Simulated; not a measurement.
# Mg2Ti2O6, PBE: a self-consistent calculation at fixed positions

Program: an electronic-structure code (development build), plane waves with its own PAW datasets. The cell matches entry 9010587 of the Crystallography Open Database, at 1.041 times its volume per atom.

## Input

Lengths are in Å, energies in eV and positions fractional. Keys for the starting density, mixing and convergence are left out.

```yaml
crystal:
  lattice:
    - [2.56262103, 1.47952634, 4.69728885]
    - [-2.56262103, 1.47952634, 4.69728885]
    - [0.0, -2.95906281, 4.69728885]
  atoms:
    - { symbol: Mg, position: [0.35986, 0.35986, 0.35986], spin: 0.0 }
    - { symbol: Mg, position: [0.64014, 0.64014, 0.64014], spin: 0.0 }
    - { symbol: Ti, position: [0.1459, 0.1459, 0.1459], spin: 1.0 }
    - { symbol: Ti, position: [0.8541, 0.8541, 0.8541], spin: 1.0 }
    - { symbol: O, position: [0.5649, 0.94801, 0.22434], spin: 0.0 }
    - { symbol: O, position: [0.22434, 0.5649, 0.94801], spin: 0.0 }
    - { symbol: O, position: [0.94801, 0.22434, 0.5649], spin: 0.0 }
    - { symbol: O, position: [0.4351, 0.05199, 0.77566], spin: 0.0 }
    - { symbol: O, position: [0.77566, 0.4351, 0.05199], spin: 0.0 }
    - { symbol: O, position: [0.05199, 0.77566, 0.4351], spin: 0.0 }
kpoints:
  mp_grid: { grid: [4, 4, 4], shift: [0.5, 0.5, 0.5] }
magnetization:
  spin_polarized: true
scf:
  occupations: { method: fermi_dirac }
hamiltonian:
  pseudopotentials: { kind: paw }
  xc: pbe
basis:
  ecutwfc: 420
```

## Result

- Free energy: -12266.2196 eV per cell, -1226.6220 eV per atom (its zero depends on the PAW datasets)
- Energy extrapolated to zero smearing: -12266.2196 eV per cell
- Valence electrons: 80
- k-points at the start of the run: 12
- Spin: collinear, with every site's spin moment under 0.01 μB

Electrons near each atom are the smooth valence density's integral over a sphere (radii in Å: Mg 1.40, Ti 1.40, O 0.95). The spheres may overlap, only waves up to 11 Å⁻¹ are summed, and the values aren't ionic charges.

| Atom | Electrons |
|---|---|
| Mg 1 | 9.44 |
| Mg 2 | 9.44 |
| Ti 3 | 11.90 |
| Ti 4 | 11.90 |
| O 5 | 5.75 |
| O 6 | 5.75 |
| O 7 | 5.75 |
| O 8 | 5.75 |
| O 9 | 5.75 |
| O 10 | 5.75 |

Long-wave Fourier components of the smooth valence density, as its integral over the cell times exp(-iG·r), in electrons:

| h k l | d, Å | Re | Im |
|---|---|---|---|
| 1 1 1 | 4.697 | -5.22 | 0.00 |
| 0 1 0 | 4.234 | 2.55 | 0.00 |
| 1 0 0 | 4.234 | 2.55 | 0.00 |
| 0 0 1 | 4.234 | 2.55 | 0.00 |
| 1 1 0 | 3.756 | -10.1 | 0.00 |
| 0 1 1 | 3.756 | -10.1 | 0.00 |
| 1 0 1 | 3.756 | -10.1 | 0.00 |
| 1 1 2 | 2.759 | -22.1 | 0.00 |
| 1 2 1 | 2.759 | -22.1 | 0.00 |
| 2 1 1 | 2.759 | -22.1 | 0.00 |
| 0 1 -1 | 2.563 | 14.1 | 0.00 |
| 1 0 -1 | 2.563 | 14.1 | 0.00 |
| 1 -1 0 | 2.563 | 14.1 | 0.00 |
| 2 2 1 | 2.379 | 1.30 | 0.00 |

This state isn't known to be the ground state.
